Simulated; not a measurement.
# Si4La2C4, HSE06: a self-consistent calculation at fixed positions

Program: an electronic-structure code (development build), plane waves with its own PAW datasets. The cell is a known structure type with other elements put in, at an estimated volume. It was generated, and needn't be a real material.

## Input

Lengths are in Å, energies in eV and positions fractional. Keys for the starting density, mixing and convergence are left out.

```yaml
crystal:
  lattice:
    - [6.147062, 0.0, 0.0]
    - [0.0, 6.147062, 0.0]
    - [0.0, 0.0, 4.009525]
  atoms:
    - { symbol: Si, position: [0.3626, 0.8626, 0.5] }
    - { symbol: Si, position: [0.1374, 0.3626, 0.5] }
    - { symbol: Si, position: [0.6374, 0.1374, 0.5] }
    - { symbol: Si, position: [0.8626, 0.6374, 0.5] }
    - { symbol: La, position: [0.0, 0.0, 0.0] }
    - { symbol: La, position: [0.5, 0.5, 0.0] }
    - { symbol: C, position: [0.1611, 0.6611, 0.5] }
    - { symbol: C, position: [0.3389, 0.1611, 0.5] }
    - { symbol: C, position: [0.8389, 0.3389, 0.5] }
    - { symbol: C, position: [0.6611, 0.8389, 0.5] }
kpoints:
  mp_grid: { grid: [2, 2, 3], shift: [0, 0, 0] }
magnetization:
  spin_polarized: false
scf:
  occupations: { method: fermi_dirac, width: 0.0121 }
hamiltonian:
  pseudopotentials: { kind: paw }
  xc: hse06
basis:
  ecutwfc: 420
```

## Result

The hybrid ran on the mesh above. Its free energy and density were then corrected to a 3×3×5 mesh, by adding the change that a PBE run showed between the two meshes.

- Free energy: -16055.7842 eV per cell, -1605.5784 eV per atom (its zero depends on the PAW datasets)
- Valence electrons: 54
- k-points at the start of the run: 6
- Spin: not polarised

Electrons near each atom are the smooth valence density's integral over a sphere (radii in Å: Si 1.40, La 1.40, C 1.06). The spheres may overlap, only waves up to 11 Å⁻¹ are summed, and the values aren't ionic charges.

| Atom | Electrons |
|---|---|
| Si 1 | 4.67 |
| Si 2 | 4.67 |
| Si 3 | 4.67 |
| Si 4 | 4.67 |
| La 5 | 8.26 |
| La 6 | 8.26 |
| C 7 | 4.15 |
| C 8 | 4.15 |
| C 9 | 4.15 |
| C 10 | 4.15 |

Long-wave Fourier components of the smooth valence density, as its integral over the cell times exp(-iG·r), in electrons:

| h k l | d, Å | Re | Im |
|---|---|---|---|
| 1 1 0 | 4.347 | 5.61 | 0.00 |
| 1 -1 0 | 4.347 | 5.61 | 0.00 |
| 0 0 1 | 4.010 | -7.56 | 0.00 |
| 0 2 0 | 3.074 | 3.07 | 0.00 |
| 2 0 0 | 3.074 | 3.07 | 0.00 |
| 1 1 1 | 2.947 | 12.0 | 0.00 |
| 1 1 -1 | 2.947 | 12.0 | 0.00 |
| 1 -1 1 | 2.947 | 12.0 | 0.00 |
| 1 -1 -1 | 2.947 | 12.0 | 0.00 |
| 1 2 0 | 2.749 | -4.33 | 0.00 |
| 1 -2 0 | 2.749 | 4.33 | 0.00 |
| 2 1 0 | 2.749 | 4.33 | 0.00 |
| 2 -1 0 | 2.749 | -4.33 | 0.00 |
| 0 2 1 | 2.439 | 8.71 | 0.00 |

This state isn't known to be the ground state.
